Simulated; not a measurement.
# Pt5Sr, a composed functional: a self-consistent calculation at fixed positions

Program: an electronic-structure code (development build), plane waves with its own PAW datasets. The cell matches entry 1523823 of the Crystallography Open Database, at 1.035 times its volume per atom.

## Input

Lengths are in Å, energies in eV and positions fractional. Keys for the starting density, mixing and convergence are left out.

```yaml
crystal:
  lattice:
    - [5.459972, 0.0, 0.0]
    - [-2.729986, 4.728476, 0.0]
    - [0.0, 0.0, 4.414919]
  atoms:
    - { symbol: Pt, position: [0.5, 0.0, 0.5] }
    - { symbol: Pt, position: [0.5, 0.5, 0.5] }
    - { symbol: Pt, position: [0.0, 0.5, 0.5] }
    - { symbol: Pt, position: [0.3333, 0.6667, 0.0] }
    - { symbol: Pt, position: [0.6666, 0.3333, 0.0] }
    - { symbol: Sr, position: [0.0, 0.0, 0.0] }
kpoints:
  mp_grid: { grid: [2, 2, 3], shift: [0, 0, 0] }
magnetization:
  spin_polarized: false
scf:
  occupations: { method: fermi_dirac, width: 0.118 }
hamiltonian:
  pseudopotentials: { kind: paw }
  xc:
    exchange: pbe
    correlation: pbe
    exx: { coeff: 0.419, omega: 0.311 }
basis:
  ecutwfc: 420
```

## Result

The hybrid ran on the mesh above. Its free energy and density were then corrected to a 4×4×4 mesh, by adding the change that a PBE run showed between the two meshes.

- Free energy: -66185.8327 eV per cell, -11030.9721 eV per atom (its zero depends on the PAW datasets)
- Valence electrons: 100
- k-points at the start of the run: 6
- Spin: not polarised

Electrons near each atom are the smooth valence density's integral over a sphere (radii in Å: Pt 1.40, Sr 1.40). The spheres may overlap, only waves up to 11 Å⁻¹ are summed, and the values aren't ionic charges.

| Atom | Electrons |
|---|---|
| Pt 1 | 17.09 |
| Pt 2 | 17.08 |
| Pt 3 | 17.08 |
| Pt 4 | 17.08 |
| Pt 5 | 17.08 |
| Sr 6 | 8.03 |

Long-wave Fourier components of the smooth valence density, as its integral over the cell times exp(-iG·r), in electrons:

| h k l | d, Å | Re | Im |
|---|---|---|---|
| 0 1 0 | 4.729 | -22.2 | 0.00 |
| 1 0 0 | 4.729 | -22.2 | 0.00 |
| 1 -1 0 | 4.729 | -22.2 | 0.00 |
| 0 0 1 | 4.415 | -7.36 | 0.00 |
| 0 1 1 | 3.227 | 4.96 | 0.00 |
| 0 1 -1 | 3.227 | 4.96 | 0.00 |
| 1 0 1 | 3.227 | 4.96 | 0.00 |
| 1 0 -1 | 3.227 | 4.96 | 0.00 |
| 1 -1 1 | 3.227 | 4.96 | 0.00 |
| 1 -1 -1 | 3.227 | 4.96 | 0.00 |
| 1 1 0 | 2.730 | 13.7 | 0.01 |
| 1 -2 0 | 2.730 | 13.7 | 0.01 |
| 2 -1 0 | 2.730 | 13.7 | 0.01 |
| 0 2 0 | 2.364 | 19.7 | 0.00 |

This state isn't known to be the ground state.
